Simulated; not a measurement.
# GeCl6, r2SCAN: a self-consistent calculation at fixed positions

Program: an electronic-structure code (development build), plane waves with its own PAW datasets. The system is an isolated atom, molecule or cluster in a periodic box.

## Input

Lengths are in Å, energies in eV and positions fractional. Keys for the starting density, mixing and convergence are left out.

```yaml
crystal:
  lattice:
    - [12.810732, 0.0, 0.0]
    - [0.0, 12.810732, 0.0]
    - [0.0, 0.0, 12.810732]
  atoms:
    - { symbol: Ge, position: [0.5, 0.5, 0.5] }
    - { symbol: Cl, position: [0.668797443, 0.5, 0.5] }
    - { symbol: Cl, position: [0.5, 0.668797443, 0.5] }
    - { symbol: Cl, position: [0.331202557, 0.5, 0.5] }
    - { symbol: Cl, position: [0.5, 0.331202557, 0.5] }
    - { symbol: Cl, position: [0.5, 0.5, 0.668797443] }
    - { symbol: Cl, position: [0.5, 0.5, 0.331202557] }
kpoints:
  mp_grid: { grid: [1, 1, 1], shift: [0.0, 0.0, 0.0] }
magnetization:
  spin_polarized: false
scf:
  occupations: { method: gaussian, width: 0.1843 }
  lower_state_search: "off"
hamiltonian:
  pseudopotentials: { kind: paw }
  xc: r2scan
basis:
  ecutwfc: 500
```

## Result

- Free energy: -10806.0149 eV per cell, -1543.7164 eV per atom (its zero depends on the PAW datasets)
- Energy extrapolated to zero smearing: -10805.8727 eV per cell
- Valence electrons: 56
- k-points at the start of the run: 1
- Spin: not polarised

Electrons near each atom are the smooth valence density's integral over a sphere (radii in Å: Ge 1.40, Cl 1.28). The spheres may overlap, only waves up to 11 Å⁻¹ are summed, and the values aren't ionic charges.

| Atom | Electrons |
|---|---|
| Ge 1 | 14.05 |
| Cl 2 | 6.19 |
| Cl 3 | 6.19 |
| Cl 4 | 6.19 |
| Cl 5 | 6.19 |
| Cl 6 | 6.19 |
| Cl 7 | 6.19 |

Long-wave Fourier components of the smooth valence density, as its integral over the cell times exp(-iG·r), in electrons:

| h k l | d, Å | Re | Im |
|---|---|---|---|
| 0 0 1 | 12.811 | -47.1 | 0.00 |
| 0 1 0 | 12.811 | -47.1 | 0.00 |
| 1 0 0 | 12.811 | -47.1 | 0.00 |
| 0 1 1 | 9.059 | 38.7 | 0.00 |
| 0 1 -1 | 9.059 | 38.7 | 0.00 |
| 1 0 1 | 9.059 | 38.7 | 0.00 |
| 1 0 -1 | 9.059 | 38.7 | 0.00 |
| 1 1 0 | 9.059 | 38.7 | 0.00 |
| 1 -1 0 | 9.059 | 38.7 | 0.00 |
| 1 1 1 | 7.396 | -31.1 | 0.00 |
| 1 1 -1 | 7.396 | -31.1 | 0.00 |
| 1 -1 1 | 7.396 | -31.1 | 0.00 |
| 1 -1 -1 | 7.396 | -31.1 | 0.00 |
| 0 0 2 | 6.405 | 30.1 | 0.00 |

This state isn't known to be the ground state.
